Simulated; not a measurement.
# O7Mg2P2, PBE: a self-consistent calculation at fixed positions

Program: an electronic-structure code (development build), plane waves with its own PAW datasets. The cell is a slab in vacuum. It was generated, and needn't be a real material.

## Input

Lengths are in Å, energies in eV and positions fractional. Keys for the starting density, mixing and convergence are left out.

```yaml
crystal:
  lattice:
    - [4.555253, 0.0, 0.0]
    - [-0.038098, -8.274657, 0.0]
    - [0.0, 0.0, 20.9799794]
  atoms:
    - { symbol: O, position: [0.120112, 0.649109, 0.52994002] }
    - { symbol: O, position: [0.321049, 0.007739, 0.45018453] }
    - { symbol: O, position: [0.751907, 0.503349, 0.46117746] }
    - { symbol: O, position: [0.741479, 0.813069, 0.45663968] }
    - { symbol: O, position: [0.328974, 0.308347, 0.44927215] }
    - { symbol: Mg, position: [0.619757, 0.34706, 0.52992828] }
    - { symbol: Mg, position: [0.623484, 0.956267, 0.52707375] }
    - { symbol: P, position: [0.125686, 0.151331, 0.44207809] }
    - { symbol: P, position: [0.951665, 0.655902, 0.46182245] }
    - { symbol: O, position: [0.874807, 0.147063, 0.49808948] }
    - { symbol: O, position: [0.37569, 0.157189, 0.55792191] }
kpoints:
  mp_grid: { grid: [4, 2, 1], shift: [0.5, 0.5, 0.0] }
magnetization:
  spin_polarized: false
scf:
  occupations: { method: fermi_dirac }
hamiltonian:
  pseudopotentials: { kind: paw }
  xc: pbe
basis:
  ecutwfc: 420
```

## Result

- Free energy: -9328.8439 eV per cell, -848.0767 eV per atom (its zero depends on the PAW datasets)
- Energy extrapolated to zero smearing: -9328.7551 eV per cell
- Valence electrons: 72
- k-points at the start of the run: 4
- Spin: not polarised

Electrons near each atom are the smooth valence density's integral over a sphere (radii in Å: O 0.95, Mg 1.40, P 1.39). The spheres may overlap, only waves up to 11 Å⁻¹ are summed, and the values aren't ionic charges.

| Atom | Electrons |
|---|---|
| O 1 | 5.65 |
| O 2 | 5.84 |
| O 3 | 5.81 |
| O 4 | 5.74 |
| O 5 | 5.72 |
| Mg 6 | 9.17 |
| Mg 7 | 9.22 |
| P 8 | 7.63 |
| P 9 | 7.27 |
| O 10 | 5.77 |
| O 11 | 5.48 |

Long-wave Fourier components of the smooth valence density, as the integral over the cell of the density times exp(-iG·r), in electrons:

| h k l | d, Å | Re | Im |
|---|---|---|---|
| 0 0 1 | 20.980 | -69.1 | -3.06 |
| 0 0 2 | 10.490 | 60.7 | 5.38 |
| 0 1 0 | 8.275 | 7.21 | -10.2 |
| 0 1 1 | 7.698 | -5.63 | 9.94 |
| 0 1 -1 | 7.698 | -7.92 | 9.18 |
| 0 0 3 | 6.993 | -48.6 | -6.43 |
| 0 1 2 | 6.497 | 3.41 | -8.57 |
| 0 1 -2 | 6.497 | 7.78 | -7.07 |
| 0 1 3 | 5.341 | -0.93 | 6.49 |
| 0 1 -3 | 5.341 | -6.98 | 4.29 |
| 0 0 4 | 5.245 | 34.4 | 6.01 |
| 1 0 0 | 4.555 | -8.35 | 7.28 |
| 1 0 1 | 4.452 | 7.47 | -10.0 |
| 1 0 -1 | 4.452 | 8.39 | -5.29 |

This state isn't known to be the ground state.
